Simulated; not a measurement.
# O6Ti2Hg2, RPBE: a self-consistent calculation at fixed positions

Program: an electronic-structure code (development build), plane waves with its own PAW datasets. The cell is disordered. It was generated, and needn't be a real material.

## Input

Lengths are in Å, energies in eV and positions fractional. Keys for the starting density, mixing and convergence are left out.

```yaml
crystal:
  lattice:
    - [4.407867, 0.260943, 0.790848]
    - [0.581559, 4.814465, 0.31295]
    - [-0.164865, 0.153234, 5.581622]
  atoms:
    - { symbol: O, position: [0.381021, 0.774121, 0.425522] }
    - { symbol: O, position: [0.729682, 0.387639, 0.149018] }
    - { symbol: O, position: [0.323677, 0.599255, 0.878027] }
    - { symbol: O, position: [0.085697, 0.863747, 0.66637] }
    - { symbol: O, position: [0.571866, 0.949702, 0.719472] }
    - { symbol: O, position: [0.735923, 0.671863, 0.907836] }
    - { symbol: Ti, position: [0.886749, 0.882892, 0.281558] }
    - { symbol: Ti, position: [0.720546, 0.387554, 0.585265] }
    - { symbol: Hg, position: [0.306532, 0.230316, 0.323792] }
    - { symbol: Hg, position: [0.155653, 0.201235, 0.895202] }
kpoints:
  mp_grid: { grid: [4, 4, 3], shift: [0.5, 0.0, 0.5] }
magnetization:
  spin_polarized: false
scf:
  occupations: { method: fermi_dirac, width: 0.073 }
  lower_state_search: "off"
hamiltonian:
  pseudopotentials: { kind: paw }
  xc: rpbe
basis:
  ecutwfc: 420
```

## Result

- Free energy: -36060.3893 eV per cell, -3606.0389 eV per atom (its zero depends on the PAW datasets)
- Energy extrapolated to zero smearing: -36060.3212 eV per cell
- Valence electrons: 100
- k-points at the start of the run: 24
- Spin: not polarised

Electrons near each atom are the smooth valence density's integral over a sphere (radii in Å: O 0.95, Ti 1.40, Hg 1.40). The spheres may overlap, only waves up to 11 Å⁻¹ are summed, and the values aren't ionic charges.

| Atom | Electrons |
|---|---|
| O 1 | 5.51 |
| O 2 | 5.51 |
| O 3 | 5.43 |
| O 4 | 5.39 |
| O 5 | 5.48 |
| O 6 | 5.38 |
| Ti 7 | 10.56 |
| Ti 8 | 10.66 |
| Hg 9 | 18.87 |
| Hg 10 | 18.86 |

Long-wave Fourier components of the smooth valence density, as its integral over the cell times exp(-iG·r), in electrons:

| h k l | d, Å | Re | Im |
|---|---|---|---|
| 0 0 1 | 5.513 | -1.63 | 0.45 |
| 0 1 0 | 4.765 | 5.15 | -16.4 |
| 1 0 0 | 4.367 | 1.09 | -11.3 |
| 0 1 1 | 3.721 | -8.84 | -5.78 |
| 1 0 1 | 3.673 | 7.50 | -1.91 |
| 1 1 0 | 3.545 | -8.79 | -10.3 |
| 0 1 -1 | 3.499 | 2.25 | -1.42 |
| 1 1 1 | 3.219 | 4.81 | -2.13 |
| 1 0 -1 | 3.218 | 8.24 | -5.46 |
| 1 -1 0 | 2.969 | 21.6 | -7.92 |
| 1 1 -1 | 2.791 | -18.0 | -9.99 |
| 0 0 2 | 2.757 | -9.78 | 19.4 |
| 1 -1 1 | 2.675 | 3.30 | 0.49 |
| 1 -1 -1 | 2.558 | 15.7 | 15.7 |

This state isn't known to be the ground state.
